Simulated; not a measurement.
# O6PtNa2H6, a composed functional: a self-consistent calculation at fixed positions

Program: an electronic-structure code (development build), plane waves with its own PAW datasets. The cell is strained, with displaced atoms. It was generated, and needn't be a real material.

## Input

Lengths are in Å, energies in eV and positions fractional. Keys for the starting density, mixing and convergence are left out.

```yaml
crystal:
  lattice:
    - [2.842346, 5.002659, 0.048436]
    - [-2.909881, 5.04165, -0.003907]
    - [0.042684, 0.020965, 4.671209]
  atoms:
    - { symbol: O, position: [0.283041, 0.730999, 0.253324] }
    - { symbol: O, position: [0.970816, 0.305407, 0.263303] }
    - { symbol: O, position: [0.720929, 0.973458, 0.25472] }
    - { symbol: O, position: [0.702673, 0.274766, 0.744077] }
    - { symbol: O, position: [0.014871, 0.706732, 0.746335] }
    - { symbol: O, position: [0.280983, 0.016545, 0.743505] }
    - { symbol: Pt, position: [0.993157, 0.008046, 0.015277] }
    - { symbol: Na, position: [0.325092, 0.345502, 0.993615] }
    - { symbol: Na, position: [0.663956, 0.671294, 0.992777] }
    - { symbol: H, position: [0.325998, 0.812078, 0.416174] }
    - { symbol: H, position: [0.856603, 0.339643, 0.40855] }
    - { symbol: H, position: [0.810945, 0.848006, 0.386152] }
    - { symbol: H, position: [0.655311, 0.195227, 0.594982] }
    - { symbol: H, position: [0.140777, 0.664733, 0.589317] }
    - { symbol: H, position: [0.186435, 0.150376, 0.590513] }
kpoints:
  mp_grid: { grid: [4, 4, 4], shift: [0.5, 0.5, 0.0] }
magnetization:
  spin_polarized: false
scf:
  occupations: { method: gaussian, width: 0.1698 }
  lower_state_search: "off"
hamiltonian:
  pseudopotentials: { kind: paw }
  xc: { exchange: r2scan, correlation: pbe }
basis:
  ecutwfc: 500
```

## Result

- Free energy: -19021.5558 eV per cell, -1268.1037 eV per atom (its zero depends on the PAW datasets)
- Energy extrapolated to zero smearing: -19021.5558 eV per cell
- Valence electrons: 78
- k-points at the start of the run: 32
- Spin: not polarised

Electrons near each atom are the smooth valence density's integral over a sphere (radii in Å: O 0.95, Pt 1.40, Na 1.40, H 0.66). The spheres may overlap, only waves up to 11 Å⁻¹ are summed, and the values aren't ionic charges.

| Atom | Electrons |
|---|---|
| O 1 | 5.89 |
| O 2 | 5.97 |
| O 3 | 5.97 |
| O 4 | 5.90 |
| O 5 | 5.88 |
| O 6 | 5.84 |
| Pt 7 | 17.27 |
| Na 8 | 8.42 |
| Na 9 | 8.41 |
| H 10 | 1.00 |
| H 11 | 1.31 |
| H 12 | 1.27 |
| H 13 | 1.10 |
| H 14 | 1.08 |
| H 15 | 0.99 |

Long-wave Fourier components of the smooth valence density, as its integral over the cell times exp(-iG·r), in electrons:

| h k l | d, Å | Re | Im |
|---|---|---|---|
| 1 1 0 | 5.022 | 13.0 | 0.25 |
| 0 1 0 | 5.020 | 13.1 | 0.20 |
| 1 0 0 | 4.962 | 13.7 | 0.73 |
| 0 0 1 | 4.670 | 24.7 | -0.68 |
| 0 1 -1 | 3.439 | 1.69 | 1.43 |
| 1 0 1 | 3.436 | 6.19 | -1.65 |
| 1 1 1 | 3.436 | 2.28 | -0.82 |
| 1 1 -1 | 3.405 | 6.19 | 1.63 |
| 0 1 1 | 3.400 | 6.03 | -1.10 |
| 1 0 -1 | 3.367 | 1.86 | 2.15 |
| 1 2 0 | 2.911 | 10.4 | -1.50 |
| 2 1 0 | 2.876 | 11.2 | 0.06 |
| 1 -1 0 | 2.876 | 9.81 | 1.22 |
| 2 2 0 | 2.511 | -4.66 | 0.04 |

This state isn't known to be the ground state.
